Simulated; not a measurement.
# NiO, PBE +U: a self-consistent calculation at fixed positions

Program: an electronic-structure code (development build), plane waves with its own PAW datasets. The cell is a known structure type with other elements put in, at an estimated volume. It was generated, and needn't be a real material.

## Input

Lengths are in Å, energies in eV and positions fractional. Keys for the starting density, mixing and convergence are left out.

```yaml
crystal:
  lattice:
    - [0.0, 2.11802964, 2.11802964]
    - [2.11802964, 0.0, 2.11802964]
    - [2.11802964, 2.11802964, 0.0]
  atoms:
    - { symbol: Ni, position: [0.0, 0.0, 0.0], spin: 2.0 }
    - { symbol: O, position: [0.5, 0.5, 0.5] }
kpoints:
  mp_grid: { grid: [7, 7, 7], shift: [0.0, 0.0, 0.0] }
magnetization:
  spin_polarized: true
scf:
  occupations: { method: fermi_dirac }
hamiltonian:
  pseudopotentials: { kind: paw }
  xc: pbe
  hubbard:
    projectors: all-electron-ortho-atomic
    sites: [{ species: Ni, l: d, u_eff: 3.97 }]
basis:
  ecutwfc: 420
```

## Result

- Free energy: -6405.0087 eV per cell, -3202.5043 eV per atom (its zero depends on the PAW datasets)
- Energy extrapolated to zero smearing: -6405.0087 eV per cell
- Valence electrons: 24
- k-points at the start of the run: 20
- Spin: collinear
- Total spin moment of the cell: about 2.0 μB

Electrons near each atom are the smooth valence density's integral over a sphere (radii in Å: Ni 1.38, O 0.95). The spheres may overlap, only waves up to 11 Å⁻¹ are summed, and the values aren't ionic charges. The spin moments are the program's own, from other spheres that don't overlap.

| Atom | Electrons | Spin moment, μB |
|---|---|---|
| Ni 1 | 17.44 | 1.69 |
| O 2 | 5.69 | 0.25 |

Eigenvalues of the Hubbard occupation matrices (spin up; spin down):

- Ni 1 3d: 1.00 1.00 1.00 1.00 1.00; 0.15 0.15 1.00 1.00 1.00

Long-wave Fourier components of the smooth valence density, as its integral over the cell times exp(-iG·r), in electrons:

| h k l | d, Å | Re | Im |
|---|---|---|---|
| 0 0 1 | 2.446 | 8.26 | 0.00 |
| 0 1 0 | 2.446 | 8.26 | 0.00 |
| 1 0 0 | 2.446 | 8.26 | 0.00 |
| 1 1 1 | 2.446 | 8.26 | 0.00 |
| 0 1 1 | 2.118 | 14.2 | 0.00 |
| 1 0 1 | 2.118 | 14.2 | 0.00 |
| 1 1 0 | 2.118 | 14.2 | 0.00 |
| 0 1 -1 | 1.498 | 9.64 | 0.00 |
| 1 0 -1 | 1.498 | 9.64 | 0.00 |
| 1 1 2 | 1.498 | 9.64 | 0.00 |
| 1 2 1 | 1.498 | 9.64 | 0.00 |
| 1 -1 0 | 1.498 | 9.64 | 0.00 |
| 2 1 1 | 1.498 | 9.64 | 0.00 |
| 0 1 2 | 1.277 | 5.10 | 0.00 |

This state isn't known to be the ground state.
